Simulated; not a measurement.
# Au6Tm2Si4, r2SCAN: a self-consistent calculation at fixed positions

Program: an electronic-structure code (development build), plane waves with its own PAW datasets. The cell is a slab in vacuum. It was generated, and needn't be a real material.

## Input

Lengths are in Å, energies in eV and positions fractional. Keys for the starting density, mixing and convergence are left out.

```yaml
crystal:
  lattice:
    - [3.489116, 0.0, 0.0]
    - [-0.211161, -6.19577, 0.0]
    - [0.0, 0.0, 26.54441829]
  atoms:
    - { symbol: Au, position: [0.398672, 0.217255, 0.42745909] }
    - { symbol: Au, position: [0.455234, 0.668924, 0.64076526] }
    - { symbol: Au, position: [0.483509, 0.416815, 0.32021798] }
    - { symbol: Au, position: [0.375777, 0.904987, 0.53887723] }
    - { symbol: Au, position: [0.396782, 0.664499, 0.42274387] }
    - { symbol: Au, position: [0.399809, 0.170556, 0.63732919] }
    - { symbol: Tm, position: [0.986274, 0.940287, 0.32345884] }
    - { symbol: Tm, position: [0.905967, 0.412883, 0.54478363] }
    - { symbol: Si, position: [0.03319, 0.437945, 0.40447203] }
    - { symbol: Si, position: [0.87717, 0.923203, 0.60968189] }
    - { symbol: Si, position: [0.981411, 0.939377, 0.46686558] }
    - { symbol: Si, position: [0.878403, 0.443742, 0.67978202] }
kpoints:
  mp_grid: { grid: [5, 3, 1], shift: [0.0, 0.0, 0.0] }
magnetization:
  spin_polarized: false
scf:
  occupations: { method: fermi_dirac, width: 0.1004 }
  lower_state_search: standard
hamiltonian:
  pseudopotentials: { kind: paw }
  xc: r2scan
efield:
  axis: 3
  dipole_correction: true
  amplitude: -0.132
basis:
  ecutwfc: 500
```

## Result

- Free energy: -107376.2126 eV per cell, -8948.0177 eV per atom (its zero depends on the PAW datasets)
- Energy extrapolated to zero smearing: -107375.8227 eV per cell
- Valence electrons: 176
- k-points at the start of the run: 8
- Spin: not polarised

Electrons near each atom are the smooth valence density's integral over a sphere (radii in Å: Au 1.40, Tm 1.40, Si 1.40). The spheres may overlap, only waves up to 11 Å⁻¹ are summed, and the values aren't ionic charges.

| Atom | Electrons |
|---|---|
| Au 1 | 18.30 |
| Au 2 | 18.14 |
| Au 3 | 17.72 |
| Au 4 | 18.02 |
| Au 5 | 18.31 |
| Au 6 | 18.01 |
| Tm 7 | 20.72 |
| Tm 8 | 20.74 |
| Si 9 | 5.42 |
| Si 10 | 3.78 |
| Si 11 | 3.41 |
| Si 12 | 3.24 |

Long-wave Fourier components of the smooth valence density, as its integral over the cell times exp(-iG·r), in electrons:

| h k l | d, Å | Re | Im |
|---|---|---|---|
| 0 0 1 | 26.544 | -128 | -11.7 |
| 0 0 2 | 13.272 | 28.4 | 3.47 |
| 0 0 3 | 8.848 | 39.3 | 15.8 |
| 0 0 4 | 6.636 | -36.5 | -19.3 |
| 0 1 0 | 6.196 | -4.69 | -3.96 |
| 0 1 1 | 6.034 | 2.94 | 0.06 |
| 0 1 -1 | 6.034 | 5.52 | 5.60 |
| 0 1 2 | 5.614 | -2.14 | -0.15 |
| 0 1 -2 | 5.614 | -4.52 | -1.57 |
| 0 0 5 | 5.309 | -1.22 | -0.33 |
| 0 1 3 | 5.075 | 1.89 | 4.93 |
| 0 1 -3 | 5.075 | 2.14 | -4.74 |
| 0 1 4 | 4.529 | 0.88 | -7.43 |
| 0 1 -4 | 4.529 | 1.54 | 7.26 |

This state isn't known to be the ground state.
